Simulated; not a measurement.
# O2SeGd2, r2SCAN: a self-consistent calculation at fixed positions

Program: an electronic-structure code (development build), plane waves with its own PAW datasets. The cell is a known structure type with other elements put in, at an estimated volume. It was generated, and needn't be a real material.

## Input

Lengths are in Å, energies in eV and positions fractional. Keys for the starting density, mixing and convergence are left out.

```yaml
crystal:
  lattice:
    - [0.0, 3.851387, 0.0]
    - [3.851387, 0.0, 0.0]
    - [1.925693, 1.925693, -6.091063]
  atoms:
    - { symbol: O, position: [0.25, 0.75, 0.5] }
    - { symbol: O, position: [0.75, 0.25, 0.5] }
    - { symbol: Se, position: [0.0, 0.0, 0.0] }
    - { symbol: Gd, position: [0.33933, 0.33933, 0.32134] }
    - { symbol: Gd, position: [0.66067, 0.66067, 0.67866] }
kpoints:
  mp_grid: { grid: [5, 5, 3], shift: [0.0, 0.0, 0.0] }
magnetization:
  spin_polarized: false
scf:
  occupations: { method: gaussian, width: 0.0443 }
  lower_state_search: standard
hamiltonian:
  pseudopotentials: { kind: paw }
  xc: r2scan
basis:
  ecutwfc: 500
```

## Result

- Free energy: -25301.3649 eV per cell, -5060.2730 eV per atom (its zero depends on the PAW datasets)
- Energy extrapolated to zero smearing: -25301.3604 eV per cell
- Valence electrons: 64
- k-points at the start of the run: 38 (the crystal's symmetry wasn't imposed)
- Spin: not polarised

Electrons near each atom are the smooth valence density's integral over a sphere (radii in Å: O 0.95, Se 1.40, Gd 1.40). The spheres may overlap, only waves up to 11 Å⁻¹ are summed, and the values aren't ionic charges.

| Atom | Electrons |
|---|---|
| O 1 | 5.81 |
| O 2 | 5.81 |
| Se 3 | 15.00 |
| Gd 4 | 15.97 |
| Gd 5 | 15.97 |

Long-wave Fourier components of the smooth valence density, as its integral over the cell times exp(-iG·r), in electrons:

| h k l | d, Å | Re | Im |
|---|---|---|---|
| 0 0 1 | 6.091 | -10.2 | 0.00 |
| 0 1 0 | 3.672 | -0.59 | 0.01 |
| 1 0 0 | 3.672 | -0.59 | -0.01 |
| 0 1 1 | 3.672 | -0.61 | 0.00 |
| 1 0 1 | 3.672 | -0.61 | 0.00 |
| 0 0 2 | 3.046 | 6.97 | 0.00 |
| 0 1 -1 | 2.794 | 30.0 | 0.00 |
| 1 0 -1 | 2.794 | 30.0 | 0.00 |
| 0 1 2 | 2.794 | 30.0 | -0.01 |
| 1 0 2 | 2.794 | 30.0 | 0.01 |
| 1 -1 0 | 2.723 | 20.8 | 0.00 |
| 1 1 1 | 2.723 | 20.8 | 0.00 |
| 1 1 0 | 2.486 | 9.77 | 0.00 |
| 1 -1 1 | 2.486 | 9.78 | 0.00 |

This state isn't known to be the ground state.
